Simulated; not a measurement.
# Mn2S4K4, PBE: a self-consistent calculation at fixed positions

Program: an electronic-structure code (development build), plane waves with its own PAW datasets. The cell is strained, with displaced atoms. It was generated, and needn't be a real material.

## Input

Lengths are in Å, energies in eV and positions fractional. Keys for the starting density, mixing and convergence are left out.

```yaml
crystal:
  lattice:
    - [-0.023597, 0.017011, 6.243868]
    - [6.887348, 0.034479, -0.026473]
    - [3.486898, 6.1712, -3.117777]
  atoms:
    - { symbol: Mn, position: [0.247989, 0.001674, 0.994777] }
    - { symbol: Mn, position: [0.745792, 0.000691, 0.997067] }
    - { symbol: S, position: [0.896483, 0.301016, 0.795929] }
    - { symbol: S, position: [0.104953, 0.703193, 0.205573] }
    - { symbol: S, position: [0.602357, 0.089481, 0.208637] }
    - { symbol: S, position: [0.399506, 0.907896, 0.794339] }
    - { symbol: K, position: [0.152142, 0.198783, 0.302576] }
    - { symbol: K, position: [0.85311, 0.804457, 0.71562] }
    - { symbol: K, position: [0.337381, 0.489779, 0.697206] }
    - { symbol: K, position: [0.648422, 0.502661, 0.299404] }
kpoints:
  mp_grid: { grid: [3, 3, 3], shift: [0.0, 0.5, 0.0] }
magnetization:
  spin_polarized: false
scf:
  occupations: { method: fermi_dirac, width: 0.0127 }
  lower_state_search: "off"
hamiltonian:
  pseudopotentials: { kind: paw }
  xc: pbe
basis:
  ecutwfc: 420
```

## Result

- Free energy: -17563.0773 eV per cell, -1756.3077 eV per atom (its zero depends on the PAW datasets)
- Energy extrapolated to zero smearing: -17563.0745 eV per cell
- Valence electrons: 90
- k-points at the start of the run: 14
- Spin: not polarised

Electrons near each atom are the smooth valence density's integral over a sphere (radii in Å: Mn 1.40, S 1.32, K 1.40). The spheres may overlap, only waves up to 11 Å⁻¹ are summed, and the values aren't ionic charges.

| Atom | Electrons |
|---|---|
| Mn 1 | 14.35 |
| Mn 2 | 14.35 |
| S 3 | 5.31 |
| S 4 | 5.32 |
| S 5 | 5.29 |
| S 6 | 5.32 |
| K 7 | 7.85 |
| K 8 | 7.86 |
| K 9 | 7.86 |
| K 10 | 7.85 |

Long-wave Fourier components of the smooth valence density, as its integral over the cell times exp(-iG·r), in electrons:

| h k l | d, Å | Re | Im |
|---|---|---|---|
| 0 0 1 | 6.162 | 23.9 | 0.83 |
| 0 1 1 | 6.038 | 22.8 | 1.52 |
| 0 1 0 | 5.986 | 22.4 | -0.49 |
| 1 0 0 | 5.582 | 0.17 | -0.49 |
| 1 0 -1 | 5.557 | -0.07 | 0.03 |
| 1 -1 -1 | 4.643 | 0.11 | -0.26 |
| 1 1 0 | 4.608 | -1.01 | 0.64 |
| 1 -1 -2 | 3.713 | -6.51 | -0.69 |
| 1 1 1 | 3.710 | -6.14 | -0.48 |
| 1 -1 0 | 3.704 | 5.22 | 0.11 |
| 1 1 -1 | 3.671 | 5.49 | 0.79 |
| 0 1 2 | 3.544 | 32.2 | 1.08 |
| 0 1 -1 | 3.513 | 33.2 | -0.14 |
| 0 2 1 | 3.443 | 3.29 | 0.46 |

This state isn't known to be the ground state.
